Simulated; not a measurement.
# KLaO2, PBE: a self-consistent calculation at fixed positions

Program: an electronic-structure code (development build), plane waves with its own PAW datasets. The cell matches entry 1534369 of the Crystallography Open Database, at 1.006 times its volume per atom.

## Input

Lengths are in Å, energies in eV and positions fractional. Keys for the starting density, mixing and convergence are left out.

```yaml
crystal:
  lattice:
    - [3.707265, 0.0, 0.0]
    - [-1.853633, 3.210592, 0.0]
    - [-1.853633, 1.070197, 6.248916]
  atoms:
    - { symbol: K, position: [0.0, 0.0, 0.0] }
    - { symbol: La, position: [0.5, 0.5, 0.5] }
    - { symbol: O, position: [0.24, 0.76, 0.72] }
    - { symbol: O, position: [0.76, 0.24, 0.28] }
kpoints:
  mp_grid: { grid: [6, 6, 3], shift: [0.0, 0.0, 0.0] }
magnetization:
  spin_polarized: false
scf:
  occupations: { method: cold, width: 0.284 }
  lower_state_search: "off"
hamiltonian:
  pseudopotentials: { kind: paw }
  xc: pbe
basis:
  ecutwfc: 420
```

## Result

- Free energy: -8928.0739 eV per cell, -2232.0185 eV per atom (its zero depends on the PAW datasets)
- Energy extrapolated to zero smearing: -8928.0739 eV per cell
- Valence electrons: 32
- k-points at the start of the run: 34
- Spin: not polarised

Electrons near each atom are the smooth valence density's integral over a sphere (radii in Å: K 1.40, La 1.40, O 0.95). The spheres may overlap, only waves up to 11 Å⁻¹ are summed, and the values aren't ionic charges.

| Atom | Electrons |
|---|---|
| K 1 | 7.91 |
| La 2 | 8.22 |
| O 3 | 5.59 |
| O 4 | 5.59 |

Long-wave Fourier components of the smooth valence density, as its integral over the cell times exp(-iG·r), in electrons:

| h k l | d, Å | Re | Im |
|---|---|---|---|
| 0 0 1 | 6.249 | -2.91 | 0.00 |
| 1 0 0 | 3.164 | 1.53 | 0.00 |
| 1 -1 -1 | 3.164 | 1.53 | 0.00 |
| 0 1 0 | 3.164 | 1.53 | 0.00 |
| 0 0 2 | 3.124 | 0.86 | 0.00 |
| 1 0 -1 | 3.037 | 0.09 | 0.00 |
| 1 -1 0 | 3.037 | 0.09 | 0.00 |
| 0 1 1 | 3.037 | 0.09 | 0.00 |
| 1 0 1 | 2.649 | 15.8 | 0.00 |
| 1 -1 -2 | 2.649 | 15.8 | 0.00 |
| 0 1 -1 | 2.649 | 15.8 | 0.00 |
| 1 0 -2 | 2.439 | 3.75 | 0.00 |
| 1 -1 1 | 2.439 | 3.75 | 0.00 |
| 0 1 2 | 2.439 | 3.75 | 0.00 |

This state isn't known to be the ground state.
